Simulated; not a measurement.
# Ag3O2, BLYP: a self-consistent calculation at fixed positions

Program: an electronic-structure code (development build), plane waves with its own PAW datasets. The cell is a known structure type with other elements put in, then strained and with its atoms displaced. It was generated, and needn't be a real material.

## Input

Lengths are in Å, energies in eV and positions fractional. Keys for the starting density, mixing and convergence are left out.

```yaml
crystal:
  lattice:
    - [-0.015261, 3.104178, 0.002561]
    - [4.692986, -0.02311, 0.063572]
    - [2.269798, 1.536321, -5.094366]
  atoms:
    - { symbol: Ag, position: [0.043868, 0.03796, 0.004693] }
    - { symbol: O, position: [0.297727, 0.902725, 0.258865] }
    - { symbol: O, position: [0.726325, 0.157987, 0.694486] }
    - { symbol: Ag, position: [0.389234, 0.357333, 0.299436] }
    - { symbol: Ag, position: [0.636246, 0.643134, 0.704223] }
kpoints:
  mp_grid: { grid: [6, 4, 4], shift: [0.0, 0.0, 0.0] }
magnetization:
  spin_polarized: false
scf:
  occupations: { method: fermi_dirac }
  lower_state_search: "off"
hamiltonian:
  pseudopotentials: { kind: paw }
  xc: blyp
basis:
  ecutwfc: 420
```

## Result

- Free energy: -23950.1408 eV per cell, -4790.0282 eV per atom (its zero depends on the PAW datasets)
- Energy extrapolated to zero smearing: -23950.0974 eV per cell
- Valence electrons: 69
- k-points at the start of the run: 52
- Spin: not polarised

Electrons near each atom are the smooth valence density's integral over a sphere (radii in Å: Ag 1.40, O 0.95). The spheres may overlap, only waves up to 11 Å⁻¹ are summed, and the values aren't ionic charges.

| Atom | Electrons |
|---|---|
| Ag 1 | 18.60 |
| O 2 | 5.69 |
| O 3 | 5.51 |
| Ag 4 | 17.90 |
| Ag 5 | 17.89 |

Long-wave Fourier components of the smooth valence density, as its integral over the cell times exp(-iG·r), in electrons:

| h k l | d, Å | Re | Im |
|---|---|---|---|
| 0 0 1 | 5.126 | 4.43 | -0.67 |
| 0 1 0 | 4.310 | 2.81 | -4.97 |
| 0 1 1 | 4.223 | 3.27 | -4.04 |
| 1 0 0 | 2.972 | -7.81 | -1.82 |
| 1 0 1 | 2.969 | -7.57 | -3.25 |
| 0 1 -1 | 2.799 | 27.2 | 0.10 |
| 0 1 2 | 2.727 | 25.9 | -4.75 |
| 1 -1 0 | 2.601 | 26.7 | -2.94 |
| 1 1 1 | 2.577 | 24.0 | -6.91 |
| 0 0 2 | 2.563 | -14.3 | -2.31 |
| 0 2 1 | 2.346 | 36.2 | -6.81 |
| 1 -1 1 | 2.332 | -0.43 | -0.48 |
| 1 1 0 | 2.318 | 10.4 | -5.78 |
| 1 -1 -1 | 2.307 | 11.3 | 0.01 |

This state isn't known to be the ground state.
